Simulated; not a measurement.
# Cs2Cu4I6, r2SCAN: a self-consistent calculation at fixed positions

Program: an electronic-structure code (development build), plane waves with its own PAW datasets. The cell is a known structure type with other elements put in, at an estimated volume. It was generated, and needn't be a real material.

## Input

Lengths are in Å, energies in eV and positions fractional. Keys for the starting density, mixing and convergence are left out.

```yaml
crystal:
  lattice:
    - [5.205786, 6.515015, 0.0]
    - [5.205786, -6.515015, 0.0]
    - [0.0, 0.0, -6.132449]
  atoms:
    - { symbol: Cs, position: [0.6846, 0.3154, 0.75] }
    - { symbol: Cs, position: [0.3154, 0.6846, 0.25] }
    - { symbol: Cu, position: [0.8358, 0.8358, 0.0] }
    - { symbol: Cu, position: [0.1642, 0.1642, 0.5] }
    - { symbol: Cu, position: [0.1642, 0.1642, 0.0] }
    - { symbol: Cu, position: [0.8358, 0.8358, 0.5] }
    - { symbol: I, position: [0.1133, 0.8867, 0.75] }
    - { symbol: I, position: [0.8867, 0.1133, 0.25] }
    - { symbol: I, position: [0.5992, 0.831, 0.75] }
    - { symbol: I, position: [0.4008, 0.169, 0.25] }
    - { symbol: I, position: [0.831, 0.5992, 0.25] }
    - { symbol: I, position: [0.169, 0.4008, 0.75] }
kpoints:
  mp_grid: { grid: [3, 3, 3], shift: [0.0, 0.0, 0.5] }
magnetization:
  spin_polarized: false
scf:
  occupations: { method: fermi_dirac, width: 0.0146 }
  lower_state_search: "off"
hamiltonian:
  pseudopotentials: { kind: paw }
  xc: r2scan
basis:
  ecutwfc: 500
```

## Result

- Free energy: -83073.4931 eV per cell, -6922.7911 eV per atom (its zero depends on the PAW datasets)
- Energy extrapolated to zero smearing: -83073.4931 eV per cell
- Valence electrons: 196
- k-points at the start of the run: 8
- Spin: not polarised

Electrons near each atom are the smooth valence density's integral over a sphere (radii in Å: Cs 1.40, Cu 1.40, I 1.40). The spheres may overlap, only waves up to 11 Å⁻¹ are summed, and the values aren't ionic charges.

| Atom | Electrons |
|---|---|
| Cs 1 | 6.66 |
| Cs 2 | 6.66 |
| Cu 3 | 18.54 |
| Cu 4 | 18.54 |
| Cu 5 | 18.54 |
| Cu 6 | 18.54 |
| I 7 | 15.16 |
| I 8 | 15.16 |
| I 9 | 15.22 |
| I 10 | 15.22 |
| I 11 | 15.22 |
| I 12 | 15.22 |

Long-wave Fourier components of the smooth valence density, as its integral over the cell times exp(-iG·r), in electrons:

| h k l | d, Å | Re | Im |
|---|---|---|---|
| 0 1 0 | 8.134 | 44.9 | 0.00 |
| 1 0 0 | 8.134 | 44.9 | 0.00 |
| 1 -1 0 | 6.515 | 73.2 | 0.00 |
| 1 1 0 | 5.206 | -43.6 | 0.00 |
| 0 1 1 | 4.897 | -15.5 | 0.00 |
| 0 1 -1 | 4.897 | 15.5 | 0.00 |
| 1 0 1 | 4.897 | 15.5 | 0.00 |
| 1 0 -1 | 4.897 | -15.5 | 0.00 |
| 1 -1 1 | 4.465 | -18.8 | 0.00 |
| 1 -1 -1 | 4.465 | 18.8 | 0.00 |
| 0 2 0 | 4.067 | -38.7 | 0.00 |
| 2 0 0 | 4.067 | -38.7 | 0.00 |
| 1 -2 0 | 4.008 | 34.9 | 0.00 |
| 2 -1 0 | 4.008 | 34.9 | 0.00 |

This state isn't known to be the ground state.
